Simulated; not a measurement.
# Br6B2, r2SCAN: a self-consistent calculation at fixed positions

Program: an electronic-structure code (development build), plane waves with its own PAW datasets. The cell is a known structure type with other elements put in, at an estimated volume. It was generated, and needn't be a real material.

## Input

Lengths are in Å, energies in eV and positions fractional. Keys for the starting density, mixing and convergence are left out.

```yaml
crystal:
  lattice:
    - [3.213459, 5.541808, 0.0]
    - [3.213459, -5.541808, 0.0]
    - [2.306625, 0.0, -6.898586]
  atoms:
    - { symbol: Br, position: [0.7416, 0.7416, 0.7428] }
    - { symbol: Br, position: [0.2584, 0.2584, 0.2572] }
    - { symbol: Br, position: [0.42083, 0.10837, 0.7701] }
    - { symbol: Br, position: [0.89163, 0.57917, 0.2299] }
    - { symbol: Br, position: [0.57917, 0.89163, 0.2299] }
    - { symbol: Br, position: [0.10837, 0.42083, 0.7701] }
    - { symbol: B, position: [0.4523, 0.4523, 0.6622] }
    - { symbol: B, position: [0.5477, 0.5477, 0.3378] }
kpoints:
  mp_grid: { grid: [4, 4, 3], shift: [0.0, 0.0, 0.5] }
magnetization:
  spin_polarized: false
scf:
  occupations: { method: fermi_dirac }
  lower_state_search: "off"
hamiltonian:
  pseudopotentials: { kind: paw }
  xc: r2scan
basis:
  ecutwfc: 500
```

## Result

- Free energy: -17071.3701 eV per cell, -2133.9213 eV per atom (its zero depends on the PAW datasets)
- Energy extrapolated to zero smearing: -17071.2928 eV per cell
- Valence electrons: 48
- k-points at the start of the run: 17
- Spin: not polarised

Electrons near each atom are the smooth valence density's integral over a sphere (radii in Å: Br 1.40, B 1.15). The spheres may overlap, only waves up to 11 Å⁻¹ are summed, and the values aren't ionic charges.

| Atom | Electrons |
|---|---|
| Br 1 | 6.01 |
| Br 2 | 6.01 |
| Br 3 | 6.01 |
| Br 4 | 6.01 |
| Br 5 | 6.01 |
| Br 6 | 6.01 |
| B 7 | 2.47 |
| B 8 | 2.47 |

Long-wave Fourier components of the smooth valence density, as its integral over the cell times exp(-iG·r), in electrons:

| h k l | d, Å | Re | Im |
|---|---|---|---|
| 0 0 1 | 6.899 | -0.19 | 0.00 |
| 1 -1 0 | 5.542 | 6.91 | 0.00 |
| 0 1 0 | 5.341 | -5.71 | 0.00 |
| 1 0 0 | 5.341 | -5.71 | 0.00 |
| 0 1 1 | 4.939 | 3.90 | 0.00 |
| 1 0 1 | 4.939 | 3.90 | 0.00 |
| 1 -1 1 | 4.320 | -3.03 | 0.00 |
| 1 -1 -1 | 4.320 | -3.03 | 0.00 |
| 0 1 -1 | 3.749 | -0.22 | 0.00 |
| 1 0 -1 | 3.749 | -0.22 | 0.00 |
| 0 0 2 | 3.449 | -22.0 | 0.00 |
| 0 1 2 | 3.353 | 4.11 | 0.00 |
| 1 0 2 | 3.353 | 4.11 | 0.00 |
| 1 1 1 | 3.186 | -5.18 | 0.00 |

This state isn't known to be the ground state.
